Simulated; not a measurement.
# Ir4Yb2, a composed functional: a self-consistent calculation at fixed positions

Program: an electronic-structure code (development build), plane waves with its own PAW datasets. The cell is a known structure type with other elements put in, then strained and with its atoms displaced. It was generated, and needn't be a real material.

## Input

Lengths are in Å, energies in eV and positions fractional. Keys for the starting density, mixing and convergence are left out.

```yaml
crystal:
  lattice:
    - [0.010208, 3.718031, 3.818232]
    - [3.698745, -0.012333, 3.840774]
    - [3.765333, 3.80716, -0.078921]
  atoms:
    - { symbol: Ir, position: [0.68287, 0.578927, 0.662459] }
    - { symbol: Ir, position: [0.071133, 0.654906, 0.606257] }
    - { symbol: Ir, position: [0.641746, 0.629053, 0.153438] }
    - { symbol: Ir, position: [0.586341, 0.147857, 0.645218] }
    - { symbol: Yb, position: [0.94284, 0.021047, 0.996066] }
    - { symbol: Yb, position: [0.263605, 0.243056, 0.224739] }
kpoints:
  mp_grid: { grid: [3, 3, 2], shift: [0, 0, 0] }
magnetization:
  spin_polarized: false
scf:
  occupations: { method: gaussian, width: 0.0189 }
hamiltonian:
  pseudopotentials: { kind: paw }
  xc: { preset: r2scan0, exx: 0.213 }
basis:
  ecutwfc: 500
```

## Result

The hybrid ran on the mesh above. Its free energy and density were then corrected to a 4×4×4 mesh, by adding the change that an r2SCAN run showed between the two meshes.

- Free energy: -75385.1985 eV per cell, -12564.1998 eV per atom (its zero depends on the PAW datasets)
- Valence electrons: 116
- k-points at the start of the run: 10
- Spin: not polarised

Electrons near each atom are the smooth valence density's integral over a sphere (radii in Å: Ir 1.40, Yb 1.40). The spheres may overlap, only waves up to 11 Å⁻¹ are summed, and the values aren't ionic charges.

| Atom | Electrons |
|---|---|
| Ir 1 | 16.50 |
| Ir 2 | 16.45 |
| Ir 3 | 16.12 |
| Ir 4 | 16.15 |
| Yb 5 | 22.30 |
| Yb 6 | 22.23 |

Long-wave Fourier components of the smooth valence density, as its integral over the cell times exp(-iG·r), in electrons:

| h k l | d, Å | Re | Im |
|---|---|---|---|
| 0 0 1 | 4.463 | 5.16 | -0.04 |
| 0 1 0 | 4.358 | 0.34 | -6.25 |
| 1 1 1 | 4.343 | 0.69 | 4.07 |
| 1 0 0 | 4.325 | 3.68 | 10.5 |
| 1 1 0 | 3.868 | -6.01 | 4.94 |
| 1 0 1 | 3.767 | -8.60 | 6.07 |
| 0 1 1 | 3.726 | 5.75 | -6.23 |
| 0 1 -1 | 2.735 | 29.1 | -3.65 |
| 1 0 -1 | 2.703 | 29.0 | 0.74 |
| 1 1 2 | 2.676 | 31.0 | 19.1 |
| 1 2 1 | 2.664 | 29.8 | 3.83 |
| 2 1 1 | 2.664 | 30.2 | 8.07 |
| 1 -1 0 | 2.623 | 28.3 | -8.31 |
| 1 1 -1 | 2.350 | 22.2 | -20.5 |

This state isn't known to be the ground state.
